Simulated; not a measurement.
# RbF3VBaTlO3, r2SCAN: a self-consistent calculation at fixed positions

Program: an electronic-structure code (development build), plane waves with its own PAW datasets. The cell is a stack of two films. It was generated, and needn't be a real material.

## Input

Lengths are in Å, energies in eV and positions fractional. Keys for the starting density, mixing and convergence are left out.

```yaml
crystal:
  lattice:
    - [4.42202, 0.112201, 0.061843]
    - [0.112201, 4.444372, -0.035603]
    - [0.137675, -0.07926, 10.047381]
  atoms:
    - { symbol: Rb, position: [0.571284, 0.208931, 0.105174] }
    - { symbol: F, position: [0.578331, 0.698558, 0.293582] }
    - { symbol: F, position: [0.073252, 0.20207, 0.311731] }
    - { symbol: F, position: [0.081771, 0.69341, 0.106986] }
    - { symbol: V, position: [0.069878, 0.691691, 0.309014], spin: 2.0 }
    - { symbol: Ba, position: [0.520041, 0.185836, 0.565164] }
    - { symbol: Tl, position: [0.993243, 0.700918, 0.825224] }
    - { symbol: O, position: [0.98702, 0.190202, 0.826916] }
    - { symbol: O, position: [0.972225, 0.670972, 0.565181] }
    - { symbol: O, position: [0.473309, 0.709076, 0.826618] }
kpoints:
  mp_grid: { grid: [4, 4, 2], shift: [0.0, 0.0, 0.0] }
magnetization:
  spin_polarized: true
scf:
  occupations: { method: fermi_dirac }
hamiltonian:
  pseudopotentials: { kind: paw }
  xc: r2scan
basis:
  ecutwfc: 500
```

## Result

- Free energy: -27756.9486 eV per cell, -2775.6949 eV per atom (its zero depends on the PAW datasets)
- Energy extrapolated to zero smearing: -27756.8790 eV per cell
- Valence electrons: 84
- k-points at the start of the run: 20
- Spin: collinear
- Total spin moment of the cell: about 2.1 μB

Electrons near each atom are the smooth valence density's integral over a sphere (radii in Å: Rb 1.40, F 0.96, V 1.40, Ba 1.40, Tl 1.40, O 0.95). The spheres may overlap, only waves up to 11 Å⁻¹ are summed, and the values aren't ionic charges. The spin moments are the program's own, from other spheres that don't overlap.

| Atom | Electrons | Spin moment, μB |
|---|---|---|
| Rb 1 | 7.45 | 0.00 |
| F 2 | 6.71 | 0.01 |
| F 3 | 6.71 | 0.01 |
| F 4 | 6.70 | 0.01 |
| V 5 | 11.71 | 2.04 |
| Ba 6 | 7.24 | 0.01 |
| Tl 7 | 11.19 | 0.00 |
| O 8 | 5.49 | -0.26 |
| O 9 | 5.47 | -0.13 |
| O 10 | 5.50 | -0.25 |

Long-wave Fourier components of the smooth valence density, as its integral over the cell times exp(-iG·r), in electrons:

| h k l | d, Å | Re | Im |
|---|---|---|---|
| 0 0 1 | 10.043 | 0.49 | -6.56 |
| 0 0 2 | 5.022 | -18.9 | 10.8 |
| 0 1 0 | 4.440 | -7.04 | 18.2 |
| 1 0 0 | 4.417 | 18.4 | -3.04 |
| 0 1 -1 | 4.086 | -1.30 | -0.32 |
| 1 0 1 | 4.086 | -4.27 | -0.71 |
| 0 1 1 | 4.035 | 1.49 | 3.41 |
| 1 0 -1 | 4.001 | 4.78 | 0.28 |
| 1 0 2 | 3.364 | -5.90 | 14.3 |
| 0 1 -2 | 3.354 | 12.3 | -8.72 |
| 0 0 3 | 3.348 | -7.11 | 6.72 |
| 0 1 2 | 3.299 | -6.02 | -12.4 |
| 1 0 -2 | 3.271 | -11.9 | -7.85 |
| 1 1 0 | 3.214 | -2.02 | 13.2 |

This state isn't known to be the ground state.
